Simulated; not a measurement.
# Tb4Rh4Pb2I2F2, PBE: a self-consistent calculation at fixed positions

Program: an electronic-structure code (development build), plane waves with its own PAW datasets. The cell is a stack of two films. It was generated, and needn't be a real material.

## Input

Lengths are in Å, energies in eV and positions fractional. Keys for the starting density, mixing and convergence are left out.

```yaml
crystal:
  lattice:
    - [4.610627, -0.082552, -0.096483]
    - [-0.069669, 3.849932, 0.139278]
    - [-0.410318, 0.701841, 19.279667]
  atoms:
    - { symbol: Tb, position: [0.782334, 0.327192, 0.059195] }
    - { symbol: Tb, position: [0.329883, 0.317538, 0.178574] }
    - { symbol: Tb, position: [0.807858, 0.372538, 0.294392] }
    - { symbol: Tb, position: [0.30448, 0.3481, 0.416183] }
    - { symbol: Rh, position: [0.285873, 0.830245, 0.06519] }
    - { symbol: Rh, position: [0.813574, 0.864562, 0.173255] }
    - { symbol: Rh, position: [0.301202, 0.84572, 0.291174] }
    - { symbol: Rh, position: [0.828375, 0.842172, 0.422379] }
    - { symbol: Pb, position: [0.239031, 0.648802, 0.817159] }
    - { symbol: Pb, position: [0.747211, 0.134483, 0.655636] }
    - { symbol: I, position: [0.234185, 0.674255, 0.575659] }
    - { symbol: I, position: [0.692124, 0.145526, 0.897007] }
    - { symbol: F, position: [0.717327, 0.653853, 0.736978] }
    - { symbol: F, position: [0.214796, 0.186493, 0.739978] }
kpoints:
  mp_grid: { grid: [4, 5, 1], shift: [0.0, 0.0, 0.5] }
magnetization:
  spin_polarized: false
scf:
  occupations: { method: fermi_dirac }
  lower_state_search: "off"
hamiltonian:
  pseudopotentials: { kind: paw }
  xc: pbe
basis:
  ecutwfc: 420
```

## Result

- Free energy: -105827.3954 eV per cell, -7559.0997 eV per atom (its zero depends on the PAW datasets)
- Energy extrapolated to zero smearing: -105825.7558 eV per cell
- Valence electrons: 220
- k-points at the start of the run: 11
- Spin: not polarised

Electrons near each atom are the smooth valence density's integral over a sphere (radii in Å: Tb 1.40, Rh 1.40, Pb 1.40, I 1.40, F 0.96). The spheres may overlap, only waves up to 11 Å⁻¹ are summed, and the values aren't ionic charges.

| Atom | Electrons |
|---|---|
| Tb 1 | 16.95 |
| Tb 2 | 17.07 |
| Tb 3 | 16.98 |
| Tb 4 | 16.90 |
| Rh 5 | 16.13 |
| Rh 6 | 16.22 |
| Rh 7 | 16.20 |
| Rh 8 | 16.07 |
| Pb 9 | 11.79 |
| Pb 10 | 11.79 |
| I 11 | 15.09 |
| I 12 | 15.12 |
| F 13 | 6.66 |
| F 14 | 6.66 |

Long-wave Fourier components of the smooth valence density, as its integral over the cell times exp(-iG·r), in electrons:

| h k l | d, Å | Re | Im |
|---|---|---|---|
| 0 0 1 | 19.230 | 3.71 | -41.2 |
| 0 0 2 | 9.615 | -20.8 | -6.74 |
| 0 0 3 | 6.410 | -1.76 | -19.1 |
| 0 0 4 | 4.808 | -19.8 | -6.00 |
| 1 0 0 | 4.606 | -2.21 | -1.00 |
| 1 0 -1 | 4.520 | -5.22 | 15.1 |
| 1 0 1 | 4.439 | -8.76 | 12.5 |
| 1 0 -2 | 4.220 | 4.97 | 2.16 |
| 1 0 2 | 4.090 | -3.00 | -1.11 |
| 0 0 5 | 3.846 | 4.06 | -22.3 |
| 0 1 0 | 3.841 | 0.74 | -2.50 |
| 0 1 1 | 3.819 | 5.84 | -11.0 |
| 1 0 -3 | 3.814 | 5.79 | 21.8 |
| 0 1 -1 | 3.716 | 9.92 | -13.2 |

This state isn't known to be the ground state.
